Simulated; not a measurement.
# Rb2F8Au2, r2SCAN: a self-consistent calculation at fixed positions

Program: an electronic-structure code (development build), plane waves with its own PAW datasets. The cell is strained, with displaced atoms. It was generated, and needn't be a real material.

## Input

Lengths are in Å, energies in eV and positions fractional. Keys for the starting density, mixing and convergence are left out.

```yaml
crystal:
  lattice:
    - [-0.176066, 5.91204, 0.00466]
    - [6.060833, -0.176066, 0.118697]
    - [2.828584, 2.86352, -5.705567]
  atoms:
    - { symbol: Rb, position: [0.250938, 0.263124, 0.486673] }
    - { symbol: Rb, position: [0.742151, 0.742078, 0.519146] }
    - { symbol: F, position: [0.768905, 0.286566, 0.749813] }
    - { symbol: F, position: [0.275554, 0.484816, 0.761486] }
    - { symbol: F, position: [0.383082, 0.901543, 0.811552] }
    - { symbol: F, position: [0.972883, 0.777145, 0.797317] }
    - { symbol: F, position: [0.705986, 0.550755, 0.24197] }
    - { symbol: F, position: [0.203802, 0.746079, 0.236367] }
    - { symbol: F, position: [0.068977, 0.22669, 0.204049] }
    - { symbol: F, position: [0.543335, 0.020337, 0.238202] }
    - { symbol: Au, position: [0.478982, 0.99955, 0.040134] }
    - { symbol: Au, position: [0.023719, 0.506678, 0.972417] }
kpoints:
  mp_grid: { grid: [4, 4, 3], shift: [0.0, 0.5, 0.5] }
magnetization:
  spin_polarized: false
scf:
  occupations: { method: fermi_dirac, width: 0.0129 }
  lower_state_search: "off"
hamiltonian:
  pseudopotentials: { kind: paw }
  xc: r2scan
total_charge: -2
basis:
  ecutwfc: 500
```

## Result

- Free energy: -39341.5869 eV per cell, -3278.4656 eV per atom (its zero depends on the PAW datasets)
- Energy extrapolated to zero smearing: -39341.5826 eV per cell
- Valence electrons: 114
- k-points at the start of the run: 24
- Spin: not polarised

Electrons near each atom are the smooth valence density's integral over a sphere (radii in Å: Rb 1.40, F 0.96, Au 1.40). The spheres may overlap, only waves up to 11 Å⁻¹ are summed, and the values aren't ionic charges.

| Atom | Electrons |
|---|---|
| Rb 1 | 7.55 |
| Rb 2 | 7.56 |
| F 3 | 6.75 |
| F 4 | 7.03 |
| F 5 | 6.74 |
| F 6 | 6.92 |
| F 7 | 6.74 |
| F 8 | 6.89 |
| F 9 | 6.78 |
| F 10 | 7.15 |
| Au 11 | 19.43 |
| Au 12 | 19.27 |

Long-wave Fourier components of the smooth valence density, as its integral over the cell times exp(-iG·r), in electrons:

| h k l | d, Å | Re | Im |
|---|---|---|---|
| 0 0 1 | 5.764 | 26.3 | -1.46 |
| 0 1 0 | 5.446 | -1.41 | 5.26 |
| 0 1 1 | 5.272 | 0.40 | -6.78 |
| 1 0 0 | 5.262 | 0.65 | -8.51 |
| 1 0 1 | 5.248 | 2.48 | 1.41 |
| 1 -1 0 | 4.355 | -31.6 | -1.92 |
| 1 1 1 | 4.106 | -30.0 | 6.84 |
| 1 -1 1 | 3.519 | -37.4 | -2.82 |
| 1 -1 -1 | 3.432 | -35.6 | 0.80 |
| 1 1 0 | 3.391 | -32.0 | -2.91 |
| 0 1 -1 | 3.303 | 4.52 | 10.1 |
| 1 1 2 | 3.300 | -40.1 | 4.86 |
| 1 0 -1 | 3.225 | 0.74 | -12.4 |
| 1 0 2 | 3.216 | 3.25 | 6.99 |

This state isn't known to be the ground state.
